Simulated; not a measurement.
# Sr2MgF8, r2SCAN: a self-consistent calculation at fixed positions

Program: an electronic-structure code (development build), plane waves with its own PAW datasets. The cell is a crystal's, with a point defect. It was generated, and needn't be a real material.

## Input

Lengths are in Å, energies in eV and positions fractional. Keys for the starting density, mixing and convergence are left out.

```yaml
crystal:
  lattice:
    - [3.93004, 0.003839, 0.006922]
    - [1.957955, -7.249726, -0.004576]
    - [-0.009913, -0.006255, -5.614299]
  atoms:
    - { symbol: Sr, position: [0.339773, 0.324567, 0.924151] }
    - { symbol: Sr, position: [0.594446, 0.681328, 0.463694] }
    - { symbol: Mg, position: [0.07492, 0.82005, 0.907018] }
    - { symbol: F, position: [0.833369, 0.302833, 0.658174] }
    - { symbol: F, position: [0.188426, 0.677827, 0.19653] }
    - { symbol: F, position: [0.000141, 0.917641, 0.55862] }
    - { symbol: F, position: [0.962184, 0.048705, 0.069044] }
    - { symbol: F, position: [0.793221, 0.388956, 0.181232] }
    - { symbol: F, position: [0.148552, 0.615302, 0.711209] }
    - { symbol: F, position: [0.426965, 0.169033, 0.395755] }
    - { symbol: F, position: [0.596918, 0.824889, 0.865862] }
kpoints:
  mp_grid: { grid: [5, 3, 3], shift: [0.5, 0.5, 0.0] }
magnetization:
  spin_polarized: false
scf:
  occupations: { method: cold, width: 0.0495 }
  lower_state_search: "off"
hamiltonian:
  pseudopotentials: { kind: paw }
  xc: r2scan
basis:
  ecutwfc: 500
```

## Result

- Free energy: -15524.4188 eV per cell, -1411.3108 eV per atom (its zero depends on the PAW datasets)
- Energy extrapolated to zero smearing: -15524.4217 eV per cell
- Valence electrons: 86
- k-points at the start of the run: 23
- Spin: not polarised

Electrons near each atom are the smooth valence density's integral over a sphere (radii in Å: Sr 1.40, Mg 1.40, F 0.96). The spheres may overlap, only waves up to 11 Å⁻¹ are summed, and the values aren't ionic charges.

| Atom | Electrons |
|---|---|
| Sr 1 | 7.99 |
| Sr 2 | 8.08 |
| Mg 3 | 10.37 |
| F 4 | 6.60 |
| F 5 | 6.78 |
| F 6 | 6.61 |
| F 7 | 6.63 |
| F 8 | 6.63 |
| F 9 | 6.81 |
| F 10 | 6.39 |
| F 11 | 6.78 |

Long-wave Fourier components of the smooth valence density, as its integral over the cell times exp(-iG·r), in electrons:

| h k l | d, Å | Re | Im |
|---|---|---|---|
| 0 1 0 | 7.252 | -0.05 | 9.63 |
| 0 0 1 | 5.614 | 5.32 | 6.73 |
| 0 1 1 | 4.444 | -4.85 | 2.61 |
| 0 1 -1 | 4.434 | 9.01 | -0.62 |
| 1 0 0 | 3.795 | 11.2 | -2.33 |
| 1 1 0 | 3.791 | 14.3 | 7.56 |
| 0 2 0 | 3.626 | -17.2 | 6.57 |
| 1 0 -1 | 3.150 | 5.31 | -9.55 |
| 1 1 -1 | 3.146 | 9.56 | 6.73 |
| 1 0 1 | 3.138 | 7.79 | 0.00 |
| 1 1 1 | 3.138 | -1.07 | 3.59 |
| 1 -1 0 | 3.052 | -2.43 | -5.43 |
| 0 2 1 | 3.049 | -11.8 | 5.83 |
| 1 2 0 | 3.047 | -3.22 | 9.11 |

This state isn't known to be the ground state.
